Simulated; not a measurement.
# Ir2Cd4Na6O12, a composed functional: a self-consistent calculation at fixed positions

Program: an electronic-structure code (development build), plane waves with its own PAW datasets. The cell is strained, with displaced atoms. It was generated, and needn't be a real material.

## Input

Lengths are in Å, energies in eV and positions fractional. Keys for the starting density, mixing and convergence are left out.

```yaml
crystal:
  lattice:
    - [3.722678, 0.072825, 5.415465]
    - [2.837676, -4.869402, -0.070505]
    - [4.690206, 4.738608, -5.290827]
  atoms:
    - { symbol: Ir, position: [0.003649, 0.996627, 0.002294] }
    - { symbol: Ir, position: [0.504695, 0.499861, 0.497381] }
    - { symbol: Cd, position: [0.335249, 0.003144, 0.330952] }
    - { symbol: Cd, position: [0.831418, 0.504899, 0.837066] }
    - { symbol: Cd, position: [0.163798, 0.505087, 0.172381] }
    - { symbol: Cd, position: [0.658966, 0.00088, 0.66801] }
    - { symbol: Na, position: [0.990202, 0.500816, 0.498381] }
    - { symbol: Na, position: [0.491205, 0.002163, 0.989011] }
    - { symbol: Na, position: [0.166934, 0.995327, 0.67461] }
    - { symbol: Na, position: [0.666323, 0.504874, 0.170685] }
    - { symbol: Na, position: [0.337231, 0.488068, 0.824674] }
    - { symbol: Na, position: [0.823297, 0.997621, 0.334754] }
    - { symbol: O, position: [0.225191, 0.721557, 0.42968] }
    - { symbol: O, position: [0.707382, 0.21002, 0.926873] }
    - { symbol: O, position: [0.140414, 0.211734, 0.932684] }
    - { symbol: O, position: [0.635942, 0.727941, 0.429166] }
    - { symbol: O, position: [0.302708, 0.780438, 0.075799] }
    - { symbol: O, position: [0.785887, 0.279813, 0.576938] }
    - { symbol: O, position: [0.367282, 0.277423, 0.581654] }
    - { symbol: O, position: [0.857128, 0.784378, 0.075631] }
    - { symbol: O, position: [0.501335, 0.297086, 0.288942] }
    - { symbol: O, position: [0.993916, 0.793464, 0.783662] }
    - { symbol: O, position: [0.006397, 0.228574, 0.216006] }
    - { symbol: O, position: [0.523419, 0.719572, 0.716868] }
kpoints:
  mp_grid: { grid: [3, 4, 2], shift: [0.0, 0.0, 0.5] }
magnetization:
  spin_polarized: false
scf:
  occupations: { method: fermi_dirac }
  lower_state_search: "off"
hamiltonian:
  pseudopotentials: { kind: paw }
  xc:
    exchange: { pbe: { weight: 1.0, kappa: 0.503, mu: 0.1421 } }
    correlation: { pbe: { weight: 1.0, beta: 0.0412 } }
basis:
  ecutwfc: 420
```

## Result

- Free energy: -72054.6121 eV per cell, -3002.2755 eV per atom (its zero depends on the PAW datasets)
- Energy extrapolated to zero smearing: -72054.3750 eV per cell
- Valence electrons: 240
- k-points at the start of the run: 12
- Spin: not polarised

Electrons near each atom are the smooth valence density's integral over a sphere (radii in Å: Ir 1.40, Cd 1.40, Na 1.40, O 0.95). The spheres may overlap, only waves up to 11 Å⁻¹ are summed, and the values aren't ionic charges.

| Atom | Electrons |
|---|---|
| Ir 1 | 16.49 |
| Ir 2 | 16.61 |
| Cd 3 | 18.83 |
| Cd 4 | 18.81 |
| Cd 5 | 18.83 |
| Cd 6 | 18.94 |
| Na 7 | 8.42 |
| Na 8 | 8.51 |
| Na 9 | 8.48 |
| Na 10 | 8.49 |
| Na 11 | 8.46 |
| Na 12 | 8.45 |
| O 13 | 5.64 |
| O 14 | 5.61 |
| O 15 | 5.67 |
| O 16 | 5.67 |
| O 17 | 5.60 |
| O 18 | 5.63 |
| O 19 | 5.63 |
| O 20 | 5.64 |
| O 21 | 5.67 |
| O 22 | 5.63 |
| O 23 | 5.63 |
| O 24 | 5.66 |

Long-wave Fourier components of the smooth valence density, as its integral over the cell times exp(-iG·r), in electrons:

| h k l | d, Å | Re | Im |
|---|---|---|---|
| 0 0 1 | 8.252 | -0.15 | 0.04 |
| 1 0 0 | 6.265 | -3.06 | 1.46 |
| 1 0 -1 | 5.395 | 65.7 | 0.36 |
| 0 1 0 | 5.371 | 0.82 | 0.98 |
| 0 1 -1 | 4.853 | 4.31 | -2.07 |
| 1 0 1 | 4.664 | 3.96 | -2.35 |
| 1 1 0 | 4.657 | 0.67 | -1.25 |
| 1 1 -1 | 4.560 | 0.43 | -0.04 |
| 0 1 1 | 4.217 | 1.49 | 2.62 |
| 0 0 2 | 4.126 | -3.65 | 1.47 |
| 1 0 -2 | 3.711 | 1.16 | 3.02 |
| 1 1 1 | 3.689 | -1.02 | -1.70 |
| 1 -1 0 | 3.671 | -4.88 | -2.18 |
| 1 1 -2 | 3.548 | -3.25 | -1.29 |

This state isn't known to be the ground state.
